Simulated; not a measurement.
# F2Lu2Se2, HSE06: a self-consistent calculation at fixed positions

Program: an electronic-structure code (development build), plane waves with its own PAW datasets. The cell is a known structure type with other elements put in, at an estimated volume. It was generated, and needn't be a real material.

## Input

Lengths are in Å, energies in eV and positions fractional. Keys for the starting density, mixing and convergence are left out.

```yaml
crystal:
  lattice:
    - [3.936749, 0.0, 0.0]
    - [0.0, 3.936749, 0.0]
    - [0.0, 0.0, 6.79191]
  atoms:
    - { symbol: F, position: [0.75, 0.25, 0.0] }
    - { symbol: F, position: [0.25, 0.75, 0.0] }
    - { symbol: Lu, position: [0.25, 0.25, 0.2305] }
    - { symbol: Lu, position: [0.75, 0.75, 0.7695] }
    - { symbol: Se, position: [0.25, 0.25, 0.648] }
    - { symbol: Se, position: [0.75, 0.75, 0.352] }
kpoints:
  mp_grid: { grid: [3, 3, 2], shift: [0, 0, 0] }
magnetization:
  spin_polarized: false
scf:
  occupations: { method: fermi_dirac }
hamiltonian:
  pseudopotentials: { kind: paw }
  xc: hse06
basis:
  ecutwfc: 420
```

## Result

The hybrid ran on the mesh above. Its free energy and density were then corrected to a 5×5×3 mesh, by adding the change that a PBE run showed between the two meshes.

- Free energy: -42033.2644 eV per cell, -7005.5441 eV per atom (its zero depends on the PAW datasets)
- Valence electrons: 96
- k-points at the start of the run: 6
- Spin: not polarised

Electrons near each atom are the smooth valence density's integral over a sphere (radii in Å: F 0.96, Lu 1.40, Se 1.40). The spheres may overlap, only waves up to 11 Å⁻¹ are summed, and the values aren't ionic charges.

| Atom | Electrons |
|---|---|
| F 1 | 6.74 |
| F 2 | 6.74 |
| Lu 3 | 22.64 |
| Lu 4 | 22.64 |
| Se 5 | 15.22 |
| Se 6 | 15.22 |

Long-wave Fourier components of the smooth valence density, as the integral over the cell of the density times exp(-iG·r), in electrons:

| h k l | d, Å | Re | Im |
|---|---|---|---|
| 0 0 1 | 6.792 | 1.22 | 0.00 |
| 0 1 1 | 3.406 | -17.3 | 0.00 |
| 0 1 -1 | 3.406 | 17.3 | 0.00 |
| 1 0 1 | 3.406 | -17.3 | 0.00 |
| 1 0 -1 | 3.406 | 17.3 | 0.00 |
| 0 0 2 | 3.396 | -30.6 | 0.00 |
| 1 1 0 | 2.784 | -43.0 | 0.00 |
| 1 -1 0 | 2.784 | 43.0 | 0.00 |
| 1 1 1 | 2.576 | 18.0 | 0.00 |
| 1 1 -1 | 2.576 | 18.0 | 0.00 |
| 1 -1 1 | 2.576 | -18.0 | 0.00 |
| 1 -1 -1 | 2.576 | -18.0 | 0.00 |
| 0 1 2 | 2.571 | -26.2 | 0.00 |
| 0 1 -2 | 2.571 | 26.2 | 0.00 |

This state isn't known to be the ground state.
